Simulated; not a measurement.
# Li, PBE: a self-consistent calculation at fixed positions

Program: an electronic-structure code (development build), plane waves with its own PAW datasets. The system is an isolated atom, molecule or cluster in a periodic box.

## Input

Lengths are in Å, energies in eV and positions fractional. Keys for the starting density, mixing and convergence are left out.

```yaml
crystal:
  lattice:
    - [9.121182, 0.0, 0.0]
    - [0.0, 9.496026, 0.0]
    - [0.0, 0.0, 9.17976]
  atoms:
    - { symbol: Li, position: [0.5, 0.5, 0.5], spin: 1.0 }
kpoints:
  mp_grid: { grid: [1, 1, 1], shift: [0.0, 0.0, 0.0] }
magnetization:
  spin_polarized: true
scf:
  occupations: { method: fermi_dirac }
hamiltonian:
  pseudopotentials: { kind: paw }
  xc: pbe
basis:
  ecutwfc: 420
```

## Result

- Free energy: -203.1219 eV per cell, -203.1219 eV per atom (its zero depends on the PAW datasets)
- Energy extrapolated to zero smearing: -203.1218 eV per cell
- Valence electrons: 3
- k-points at the start of the run: 1
- Spin: collinear
- Total spin moment of the cell: about 1.0 μB

Electrons near each atom are the smooth valence density's integral over a sphere (radii in Å: Li 1.40). The spheres may overlap, only waves up to 11 Å⁻¹ are summed, and the values aren't ionic charges. The spin moments are the program's own, from other spheres that don't overlap.

| Atom | Electrons | Spin moment, μB |
|---|---|---|
| Li 1 | 2.21 | 0.96 |

Long-wave Fourier components of the smooth valence density, as its integral over the cell times exp(-iG·r), in electrons:

| h k l | d, Å | Re | Im |
|---|---|---|---|
| 0 1 0 | 9.496 | -2.67 | 0.00 |
| 0 0 1 | 9.180 | -2.65 | 0.00 |
| 1 0 0 | 9.121 | -2.64 | 0.00 |
| 0 1 1 | 6.600 | 2.43 | 0.00 |
| 0 1 -1 | 6.600 | 2.43 | 0.00 |
| 1 1 0 | 6.578 | 2.42 | 0.00 |
| 1 -1 0 | 6.578 | 2.42 | 0.00 |
| 1 0 1 | 6.470 | 2.41 | 0.00 |
| 1 0 -1 | 6.470 | 2.41 | 0.00 |
| 1 1 1 | 5.347 | -2.25 | 0.00 |
| 1 1 -1 | 5.347 | -2.25 | 0.00 |
| 1 -1 1 | 5.347 | -2.25 | 0.00 |
| 1 -1 -1 | 5.347 | -2.25 | 0.00 |
| 0 2 0 | 4.748 | 2.16 | 0.00 |

This state isn't known to be the ground state.
